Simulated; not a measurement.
# PbOYb3, r2SCAN0: a self-consistent calculation at fixed positions

Program: an electronic-structure code (development build), plane waves with its own PAW datasets. The cell is strained, with displaced atoms. It was generated, and needn't be a real material.

## Input

Lengths are in Å, energies in eV and positions fractional. Keys for the starting density, mixing and convergence are left out.

```yaml
crystal:
  lattice:
    - [4.900376, -0.075341, -0.008426]
    - [-0.075341, 4.930904, -0.030692]
    - [-0.008426, -0.030692, 4.937213]
  atoms:
    - { symbol: Pb, position: [0.967439, 0.076914, 0.001095] }
    - { symbol: O, position: [0.493417, 0.590822, 0.49562] }
    - { symbol: Yb, position: [0.011937, 0.507588, 0.478288], spin: 1.0 }
    - { symbol: Yb, position: [0.484274, 0.006472, 0.514666], spin: 1.0 }
    - { symbol: Yb, position: [0.499936, 0.486339, 0.016291], spin: 1.0 }
kpoints:
  mp_grid: { grid: [2, 2, 2], shift: [0, 0, 0] }
magnetization:
  spin_polarized: true
scf:
  occupations: { method: fermi_dirac, width: 0.0975 }
hamiltonian:
  pseudopotentials: { kind: paw }
  xc: r2scan0
basis:
  ecutwfc: 500
```

## Result

The hybrid ran on the mesh above. Its free energy and density were then corrected to a 4×4×4 mesh, by adding the change that an r2SCAN run showed between the two meshes.

- Free energy: -53893.0269 eV per cell, -10778.6054 eV per atom (its zero depends on the PAW datasets)
- Valence electrons: 92
- k-points at the start of the run: 8
- Spin: collinear, with every site's spin moment under 0.01 μB

Electrons near each atom are the smooth valence density's integral over a sphere (radii in Å: Pb 1.40, O 0.95, Yb 1.40). The spheres may overlap, only waves up to 11 Å⁻¹ are summed, and the values aren't ionic charges.

| Atom | Electrons |
|---|---|
| Pb 1 | 12.25 |
| O 2 | 5.75 |
| Yb 3 | 22.15 |
| Yb 4 | 22.31 |
| Yb 5 | 22.16 |

Long-wave Fourier components of the smooth valence density, as its integral over the cell times exp(-iG·r), in electrons:

| h k l | d, Å | Re | Im |
|---|---|---|---|
| 0 0 1 | 4.937 | -14.6 | -3.22 |
| 0 1 0 | 4.929 | -15.1 | -3.78 |
| 1 0 0 | 4.899 | -15.0 | -1.53 |
| 1 -1 0 | 3.529 | -7.02 | 4.94 |
| 0 1 -1 | 3.510 | -6.02 | -14.4 |
| 1 0 -1 | 3.484 | -4.19 | 7.24 |
| 1 0 1 | 3.471 | -4.23 | 2.93 |
| 0 1 1 | 3.466 | -5.92 | -2.42 |
| 1 1 0 | 3.422 | -5.21 | -2.18 |
| 1 -1 1 | 2.880 | 50.1 | 1.35 |
| 1 -1 -1 | 2.862 | 49.4 | 3.44 |
| 1 1 -1 | 2.828 | 50.1 | 1.76 |
| 1 1 1 | 2.798 | 50.5 | -0.41 |
| 0 0 2 | 2.469 | 52.5 | -1.58 |

This state isn't known to be the ground state.
